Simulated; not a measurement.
# Pd4S8Nd4, r2SCAN: a self-consistent calculation at fixed positions

Program: an electronic-structure code (development build), plane waves with its own PAW datasets. The cell is a known structure type with other elements put in, at an estimated volume. It was generated, and needn't be a real material.

## Input

Lengths are in Å, energies in eV and positions fractional. Keys for the starting density, mixing and convergence are left out.

```yaml
crystal:
  lattice:
    - [13.893491, 0.0, 0.0]
    - [0.0, 4.111556, 0.0]
    - [0.0, 0.0, 6.496779]
  atoms:
    - { symbol: Pd, position: [0.4465, 0.25, 0.3919] }
    - { symbol: Pd, position: [0.0535, 0.75, 0.8919] }
    - { symbol: Pd, position: [0.9465, 0.25, 0.1081] }
    - { symbol: Pd, position: [0.5535, 0.75, 0.6081] }
    - { symbol: S, position: [0.4623, 0.25, 0.7597] }
    - { symbol: S, position: [0.0377, 0.75, 0.2597] }
    - { symbol: S, position: [0.9623, 0.25, 0.7403] }
    - { symbol: S, position: [0.5377, 0.75, 0.2403] }
    - { symbol: Nd, position: [0.13488, 0.25, 0.4925] }
    - { symbol: Nd, position: [0.36512, 0.75, 0.9925] }
    - { symbol: Nd, position: [0.63488, 0.25, 0.0075] }
    - { symbol: Nd, position: [0.86512, 0.75, 0.5075] }
    - { symbol: S, position: [0.2934, 0.25, 0.231] }
    - { symbol: S, position: [0.2066, 0.75, 0.731] }
    - { symbol: S, position: [0.7934, 0.25, 0.269] }
    - { symbol: S, position: [0.7066, 0.75, 0.769] }
kpoints:
  mp_grid: { grid: [2, 5, 3], shift: [0.0, 0.5, 0.0] }
magnetization:
  spin_polarized: false
scf:
  occupations: { method: fermi_dirac, width: 0.0544 }
  lower_state_search: standard
hamiltonian:
  pseudopotentials: { kind: paw }
  xc: r2scan
basis:
  ecutwfc: 500
```

## Result

- Free energy: -64582.2102 eV per cell, -4036.3881 eV per atom (its zero depends on the PAW datasets)
- Energy extrapolated to zero smearing: -64582.0381 eV per cell
- Valence electrons: 176
- k-points at the start of the run: 12
- Spin: not polarised

Electrons near each atom are the smooth valence density's integral over a sphere (radii in Å: Pd 1.40, S 1.32, Nd 1.40). The spheres may overlap, only waves up to 11 Å⁻¹ are summed, and the values aren't ionic charges.

| Atom | Electrons |
|---|---|
| Pd 1 | 17.31 |
| Pd 2 | 17.31 |
| Pd 3 | 17.31 |
| Pd 4 | 17.31 |
| S 5 | 5.43 |
| S 6 | 5.43 |
| S 7 | 5.43 |
| S 8 | 5.43 |
| Nd 9 | 11.48 |
| Nd 10 | 11.48 |
| Nd 11 | 11.48 |
| Nd 12 | 11.48 |
| S 13 | 5.45 |
| S 14 | 5.45 |
| S 15 | 5.45 |
| S 16 | 5.45 |

Long-wave Fourier components of the smooth valence density, as its integral over the cell times exp(-iG·r), in electrons:

| h k l | d, Å | Re | Im |
|---|---|---|---|
| 2 0 0 | 6.947 | 46.3 | 0.00 |
| 1 0 1 | 5.885 | 15.9 | 0.00 |
| 1 0 -1 | 5.885 | 15.9 | 0.00 |
| 2 0 1 | 4.745 | 22.7 | 0.00 |
| 2 0 -1 | 4.745 | -22.7 | 0.00 |
| 3 0 1 | 3.771 | 50.0 | 0.00 |
| 3 0 -1 | 3.771 | 50.0 | 0.00 |
| 2 1 0 | 3.538 | 14.6 | 0.00 |
| 2 -1 0 | 3.538 | -14.6 | 0.00 |
| 0 1 1 | 3.474 | -33.9 | 0.00 |
| 0 1 -1 | 3.474 | 33.9 | 0.00 |
| 4 0 0 | 3.473 | -4.54 | 0.00 |
| 1 1 1 | 3.370 | 33.4 | 0.00 |
| 1 1 -1 | 3.370 | 33.4 | 0.00 |

This state isn't known to be the ground state.
